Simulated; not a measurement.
# Se4Pr2Rb2, r2SCAN: a self-consistent calculation at fixed positions

Program: an electronic-structure code (development build), plane waves with its own PAW datasets. The cell matches entry 4318771 of the Crystallography Open Database, at 1.029 times its volume per atom.

## Input

Lengths are in Å, energies in eV and positions fractional. Keys for the starting density, mixing and convergence are left out.

```yaml
crystal:
  lattice:
    - [6.591117, -3.805385, 0.0]
    - [-2.197039, 1.268462, 7.960506]
    - [2.197039, 3.805385, 0.0]
  symmetry: { detect: false, time_reversal: true }
  atoms:
    - { symbol: Se, position: [0.23421, 0.70263, 0.0] }
    - { symbol: Se, position: [0.73421, 0.70263, 0.5] }
    - { symbol: Se, position: [0.26579, 0.29737, 0.5] }
    - { symbol: Se, position: [0.76579, 0.29737, 0.0] }
    - { symbol: Pr, position: [0.0, 0.5, 0.5], spin: 2.0 }
    - { symbol: Pr, position: [0.5, 0.5, 0.0], spin: 2.0 }
    - { symbol: Rb, position: [0.0, 0.0, 0.0] }
    - { symbol: Rb, position: [0.5, 0.0, 0.5] }
kpoints:
  mp_grid: { grid: [3, 3, 4], shift: [0.0, 0.5, 0.5] }
magnetization:
  spin_polarized: true
scf:
  occupations: { method: gaussian, width: 0.2906 }
hamiltonian:
  pseudopotentials: { kind: paw }
  xc: r2scan
basis:
  ecutwfc: 500
```

## Result

- Free energy: -42382.2385 eV per cell, -5297.7798 eV per atom (its zero depends on the PAW datasets)
- Energy extrapolated to zero smearing: -42382.2339 eV per cell
- Valence electrons: 108
- k-points at the start of the run: 18
- Spin: collinear
- Total spin moment of the cell: about 4.0 μB

Electrons near each atom are the smooth valence density's integral over a sphere (radii in Å: Se 1.40, Pr 1.40, Rb 1.40). The spheres may overlap, only waves up to 11 Å⁻¹ are summed, and the values aren't ionic charges. The spin moments are the program's own, from other spheres that don't overlap.

| Atom | Electrons | Spin moment, μB |
|---|---|---|
| Se 1 | 15.11 | -0.05 |
| Se 2 | 15.11 | -0.05 |
| Se 3 | 15.11 | -0.05 |
| Se 4 | 15.11 | -0.05 |
| Pr 5 | 10.30 | 2.05 |
| Pr 6 | 10.30 | 2.05 |
| Rb 7 | 7.50 | 0.00 |
| Rb 8 | 7.50 | 0.00 |

Long-wave Fourier components of the smooth valence density, as its integral over the cell times exp(-iG·r), in electrons:

| h k l | d, Å | Re | Im |
|---|---|---|---|
| 0 1 0 | 7.960 | -24.6 | 0.00 |
| 0 2 0 | 3.980 | -16.1 | 0.00 |
| 1 0 -1 | 3.758 | 1.15 | 0.00 |
| 1 0 1 | 3.758 | 1.15 | 0.00 |
| 2 -1 0 | 3.758 | 1.15 | 0.00 |
| 1 -1 -1 | 3.626 | -23.8 | 0.00 |
| 1 -1 1 | 3.626 | -23.8 | 0.00 |
| 2 0 0 | 3.626 | -23.8 | 0.00 |
| 1 1 -1 | 3.209 | 63.5 | 0.00 |
| 1 1 1 | 3.209 | 63.5 | 0.00 |
| 2 -2 0 | 3.209 | 63.5 | 0.00 |
| 1 -2 -1 | 2.976 | 17.9 | 0.00 |
| 1 -2 1 | 2.976 | 17.9 | 0.00 |
| 2 1 0 | 2.976 | 17.9 | 0.00 |

This state isn't known to be the ground state. An open f shell has many self-consistent states, and a run often ends in a higher one.
